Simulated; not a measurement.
# Hg2Cs2Tl2Se6, r2SCAN: a self-consistent calculation at fixed positions

Program: an electronic-structure code (development build), plane waves with its own PAW datasets. The cell is a known structure type with other elements put in, then strained and with its atoms displaced. It was generated, and needn't be a real material.

## Input

Lengths are in Å, energies in eV and positions fractional. Keys for the starting density, mixing and convergence are left out.

```yaml
crystal:
  lattice:
    - [4.393388, 0.022118, 0.09642]
    - [2.155211, -8.030783, 0.087707]
    - [-0.251109, 0.054845, -11.296689]
  atoms:
    - { symbol: Hg, position: [0.454967, 0.096331, 0.751232] }
    - { symbol: Hg, position: [0.555798, 0.897373, 0.24927] }
    - { symbol: Cs, position: [0.733878, 0.517474, 0.752567] }
    - { symbol: Cs, position: [0.234197, 0.489992, 0.251468] }
    - { symbol: Tl, position: [0.002238, 0.003051, 0.000328] }
    - { symbol: Tl, position: [0.994594, 0.008419, 0.497675] }
    - { symbol: Se, position: [0.384098, 0.247238, 0.955028] }
    - { symbol: Se, position: [0.633578, 0.75606, 0.455508] }
    - { symbol: Se, position: [0.615959, 0.76363, 0.038491] }
    - { symbol: Se, position: [0.383333, 0.244162, 0.544792] }
    - { symbol: Se, position: [0.064807, 0.883921, 0.754336] }
    - { symbol: Se, position: [0.939445, 0.123773, 0.255423] }
kpoints:
  mp_grid: { grid: [4, 3, 2], shift: [0.0, 0.5, 0.5] }
magnetization:
  spin_polarized: false
scf:
  occupations: { method: fermi_dirac }
  lower_state_search: "off"
hamiltonian:
  pseudopotentials: { kind: paw }
  xc: r2scan
basis:
  ecutwfc: 500
```

## Result

- Free energy: -94819.8738 eV per cell, -7901.6561 eV per atom (its zero depends on the PAW datasets)
- Energy extrapolated to zero smearing: -94819.8406 eV per cell
- Valence electrons: 180
- k-points at the start of the run: 12
- Spin: not polarised

Electrons near each atom are the smooth valence density's integral over a sphere (radii in Å: Hg 1.40, Cs 1.40, Tl 1.40, Se 1.40). The spheres may overlap, only waves up to 11 Å⁻¹ are summed, and the values aren't ionic charges.

| Atom | Electrons |
|---|---|
| Hg 1 | 18.60 |
| Hg 2 | 18.57 |
| Cs 3 | 6.69 |
| Cs 4 | 6.68 |
| Tl 5 | 11.08 |
| Tl 6 | 11.08 |
| Se 7 | 14.94 |
| Se 8 | 14.93 |
| Se 9 | 14.94 |
| Se 10 | 14.93 |
| Se 11 | 14.97 |
| Se 12 | 14.95 |

Long-wave Fourier components of the smooth valence density, as its integral over the cell times exp(-iG·r), in electrons:

| h k l | d, Å | Re | Im |
|---|---|---|---|
| 0 0 1 | 11.288 | 0.33 | 0.43 |
| 0 1 0 | 8.041 | 63.2 | -0.49 |
| 0 1 -1 | 6.581 | -14.9 | 0.55 |
| 0 1 1 | 6.518 | 15.8 | 1.57 |
| 0 0 2 | 5.644 | -5.63 | 3.40 |
| 0 1 -2 | 4.642 | -13.3 | -1.31 |
| 0 1 2 | 4.598 | -14.3 | 0.40 |
| 1 0 0 | 4.246 | -25.0 | 1.83 |
| 1 1 0 | 4.224 | -25.2 | 0.63 |
| 1 0 -1 | 4.028 | -20.7 | 0.75 |
| 0 2 0 | 4.021 | -12.9 | 0.36 |
| 1 1 -1 | 4.016 | 18.8 | -1.52 |
| 1 0 1 | 3.923 | 17.9 | -3.58 |
| 1 1 1 | 3.898 | -17.9 | 0.67 |

This state isn't known to be the ground state.
